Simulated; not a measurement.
# Sr2Ru4Sb8, LDA: a self-consistent calculation at fixed positions

Program: an electronic-structure code (development build), plane waves with its own PAW datasets. The cell is a known structure type with other elements put in, then strained and with its atoms displaced. It was generated, and needn't be a real material.

## Input

Lengths are in Å, energies in eV and positions fractional. Keys for the starting density, mixing and convergence are left out.

```yaml
crystal:
  lattice:
    - [-5.91738, -0.02396, -0.058379]
    - [3.065253, -0.095266, 10.986662]
    - [2.980745, 5.50676, -0.024892]
  atoms:
    - { symbol: Sr, position: [0.64145, 0.246246, 0.236724] }
    - { symbol: Sr, position: [0.321604, 0.734768, 0.739463] }
    - { symbol: Ru, position: [0.015811, 0.02463, 0.258356] }
    - { symbol: Ru, position: [0.221073, 0.479912, 0.224369] }
    - { symbol: Ru, position: [0.983285, 0.993604, 0.736537] }
    - { symbol: Ru, position: [0.742928, 0.495582, 0.750185] }
    - { symbol: Sb, position: [0.345309, 0.143027, 0.632181] }
    - { symbol: Sb, position: [0.814272, 0.136243, 0.858128] }
    - { symbol: Sb, position: [0.065287, 0.373582, 0.836057] }
    - { symbol: Sb, position: [0.277939, 0.355233, 0.596183] }
    - { symbol: Sb, position: [0.65484, 0.86004, 0.35855] }
    - { symbol: Sb, position: [0.185516, 0.839192, 0.152986] }
    - { symbol: Sb, position: [0.969366, 0.64297, 0.159179] }
    - { symbol: Sb, position: [0.707054, 0.658649, 0.391483] }
kpoints:
  mp_grid: { grid: [4, 2, 4], shift: [0.0, 0.5, 0.5] }
magnetization:
  spin_polarized: false
scf:
  occupations: { method: methfessel_paxton, width: 0.0943 }
  lower_state_search: "off"
hamiltonian:
  pseudopotentials: { kind: paw }
  xc: lda
basis:
  ecutwfc: 420
```

## Result

- Free energy: -80600.8362 eV per cell, -5757.2026 eV per atom (its zero depends on the PAW datasets)
- Energy extrapolated to zero smearing: -80600.8361 eV per cell
- Valence electrons: 204
- k-points at the start of the run: 16
- Spin: not polarised

Electrons near each atom are the smooth valence density's integral over a sphere (radii in Å: Sr 1.40, Ru 1.40, Sb 1.40). The spheres may overlap, only waves up to 11 Å⁻¹ are summed, and the values aren't ionic charges.

| Atom | Electrons |
|---|---|
| Sr 1 | 7.97 |
| Sr 2 | 8.01 |
| Ru 3 | 15.14 |
| Ru 4 | 15.22 |
| Ru 5 | 15.14 |
| Ru 6 | 15.16 |
| Sb 7 | 13.62 |
| Sb 8 | 13.54 |
| Sb 9 | 13.59 |
| Sb 10 | 13.65 |
| Sb 11 | 13.69 |
| Sb 12 | 13.72 |
| Sb 13 | 13.66 |
| Sb 14 | 13.51 |

Long-wave Fourier components of the smooth valence density, as its integral over the cell times exp(-iG·r), in electrons:

| h k l | d, Å | Re | Im |
|---|---|---|---|
| 0 1 0 | 10.954 | -1.21 | -1.33 |
| 0 0 1 | 5.494 | -7.65 | -1.49 |
| 0 2 0 | 5.477 | 15.5 | -0.67 |
| 1 -1 -1 | 5.094 | -31.9 | -0.60 |
| 1 -1 0 | 5.082 | 21.4 | 4.49 |
| 1 0 -1 | 5.076 | 28.9 | 0.55 |
| 1 0 0 | 5.021 | 34.3 | -3.31 |
| 0 1 -1 | 4.950 | -41.0 | 1.51 |
| 0 1 1 | 4.872 | 36.0 | -1.50 |
| 1 -2 0 | 4.285 | 1.87 | 4.29 |
| 1 -2 -1 | 4.267 | -0.64 | -0.12 |
| 1 1 -1 | 4.235 | 5.00 | 0.54 |
| 1 1 0 | 4.179 | -2.35 | 4.90 |
| 0 2 -1 | 3.918 | 3.03 | -7.79 |

This state isn't known to be the ground state.
